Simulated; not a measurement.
# Bi2Si2Nd, PBE: a self-consistent calculation at fixed positions

Program: an electronic-structure code (development build), plane waves with its own PAW datasets. The cell is disordered. It was generated, and needn't be a real material.

## Input

Lengths are in Å, energies in eV and positions fractional. Keys for the starting density, mixing and convergence are left out.

```yaml
crystal:
  lattice:
    - [3.955729, 0.352263, 3.221639]
    - [0.127937, 6.219712, 0.059548]
    - [-1.142149, 0.314163, 3.937155]
  atoms:
    - { symbol: Bi, position: [0.209127, 0.688128, 0.273627] }
    - { symbol: Bi, position: [0.550538, 0.030182, 0.034979] }
    - { symbol: Si, position: [0.621105, 0.70019, 0.619559] }
    - { symbol: Si, position: [0.202556, 0.956331, 0.731065] }
    - { symbol: Nd, position: [0.934776, 0.391106, 0.962199] }
kpoints:
  mp_grid: { grid: [4, 3, 5], shift: [0.5, 0.0, 0.5] }
magnetization:
  spin_polarized: false
scf:
  occupations: { method: fermi_dirac }
  lower_state_search: "off"
hamiltonian:
  pseudopotentials: { kind: paw }
  xc: pbe
basis:
  ecutwfc: 420
```

## Result

- Free energy: -33390.7073 eV per cell, -6678.1415 eV per atom (its zero depends on the PAW datasets)
- Energy extrapolated to zero smearing: -33390.3862 eV per cell
- Valence electrons: 52
- k-points at the start of the run: 30
- Spin: not polarised

Electrons near each atom are the smooth valence density's integral over a sphere (radii in Å: Bi 1.40, Si 1.40, Nd 1.40). The spheres may overlap, only waves up to 11 Å⁻¹ are summed, and the values aren't ionic charges.

| Atom | Electrons |
|---|---|
| Bi 1 | 13.20 |
| Bi 2 | 13.08 |
| Si 3 | 3.45 |
| Si 4 | 3.56 |
| Nd 5 | 11.63 |

Long-wave Fourier components of the smooth valence density, as its integral over the cell times exp(-iG·r), in electrons:

| h k l | d, Å | Re | Im |
|---|---|---|---|
| 0 1 0 | 6.188 | 0.76 | 5.77 |
| 1 0 0 | 4.691 | 0.23 | -3.99 |
| 1 1 0 | 3.861 | -4.47 | -0.09 |
| 0 0 1 | 3.775 | 14.7 | -6.69 |
| 1 0 1 | 3.736 | -9.61 | 7.86 |
| 1 -1 0 | 3.627 | -24.9 | 3.72 |
| 1 1 1 | 3.349 | -1.62 | -7.63 |
| 0 1 1 | 3.294 | 10.9 | -7.17 |
| 0 1 -1 | 3.156 | -3.84 | -8.83 |
| 0 2 0 | 3.094 | 3.22 | -2.28 |
| 1 -1 1 | 3.066 | -12.0 | 11.2 |
| 1 2 0 | 2.663 | -11.0 | 12.7 |
| 1 -2 0 | 2.509 | -0.27 | 0.05 |
| 1 2 1 | 2.509 | -2.03 | 15.3 |

This state isn't known to be the ground state.
